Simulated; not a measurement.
# NBrH4, PBE with spin-orbit coupling: a self-consistent calculation at fixed positions

Program: an electronic-structure code (development build), plane waves with its own PAW datasets. The cell is strained, with displaced atoms. It was generated, and needn't be a real material.

## Input

Lengths are in Å, energies in eV and positions fractional. Keys for the starting density, mixing and convergence are left out.

```yaml
crystal:
  lattice:
    - [4.189862, 0.029925, 0.090082]
    - [0.029925, 3.932419, -0.039017]
    - [0.090082, -0.039017, 4.180337]
  atoms:
    - { symbol: "N", position: [0.998267, 0.009863, 0.994566] }
    - { symbol: Br, position: [0.504786, 0.49754, 0.504047] }
    - { symbol: H, position: [0.138549, 0.171053, 0.137687] }
    - { symbol: H, position: [0.158136, 0.860945, 0.842653] }
    - { symbol: H, position: [0.858792, 0.840273, 0.147731] }
    - { symbol: H, position: [0.867567, 0.157419, 0.856725] }
kpoints:
  mp_grid: { grid: [4, 5, 4], shift: [0.0, 0.0, 0.0] }
magnetization:
  noncollinear: true
  spin_orbit: true
scf:
  occupations: { method: fermi_dirac }
hamiltonian:
  pseudopotentials: { kind: paw_fr }
  xc: pbe
basis:
  ecutwfc: 420
```

## Result

- Free energy: -3234.0895 eV per cell, -539.0149 eV per atom (its zero depends on the PAW datasets)
- Energy extrapolated to zero smearing: -3234.0895 eV per cell
- Valence electrons: 16
- k-points at the start of the run: 42
- Spin: spinor wavefunctions, with every site's spin moment under 0.01 μB

Electrons near each atom are the smooth valence density's integral over a sphere (radii in Å: N 1.02, Br 1.40, H 0.66). The spheres may overlap, only waves up to 11 Å⁻¹ are summed, and the values aren't ionic charges.

| Atom | Electrons |
|---|---|
| N 1 | 5.56 |
| Br 2 | 6.08 |
| H 3 | 0.86 |
| H 4 | 0.86 |
| H 5 | 0.81 |
| H 6 | 0.97 |

Long-wave Fourier components of the smooth valence density, as the integral over the cell of the density times exp(-iG·r), in electrons:

| h k l | d, Å | Re | Im |
|---|---|---|---|
| 1 0 0 | 4.187 | 1.21 | 0.12 |
| 0 0 1 | 4.177 | 1.17 | 0.30 |
| 0 1 0 | 3.932 | 1.16 | -0.38 |
| 1 0 1 | 3.023 | 7.30 | -0.02 |
| 1 0 -1 | 2.895 | 6.76 | -0.11 |
| 0 1 -1 | 2.891 | 6.72 | -0.39 |
| 1 1 0 | 2.888 | 6.72 | -0.35 |
| 1 -1 0 | 2.844 | 6.62 | 0.18 |
| 0 1 1 | 2.835 | 6.57 | -0.12 |
| 1 -1 1 | 2.400 | 1.64 | -0.34 |
| 1 1 1 | 2.393 | 1.65 | 0.82 |
| 1 1 -1 | 2.359 | 1.46 | -1.23 |
| 1 -1 -1 | 2.305 | 1.63 | 0.98 |
| 2 0 0 | 2.093 | 3.01 | 0.01 |

This state isn't known to be the ground state.
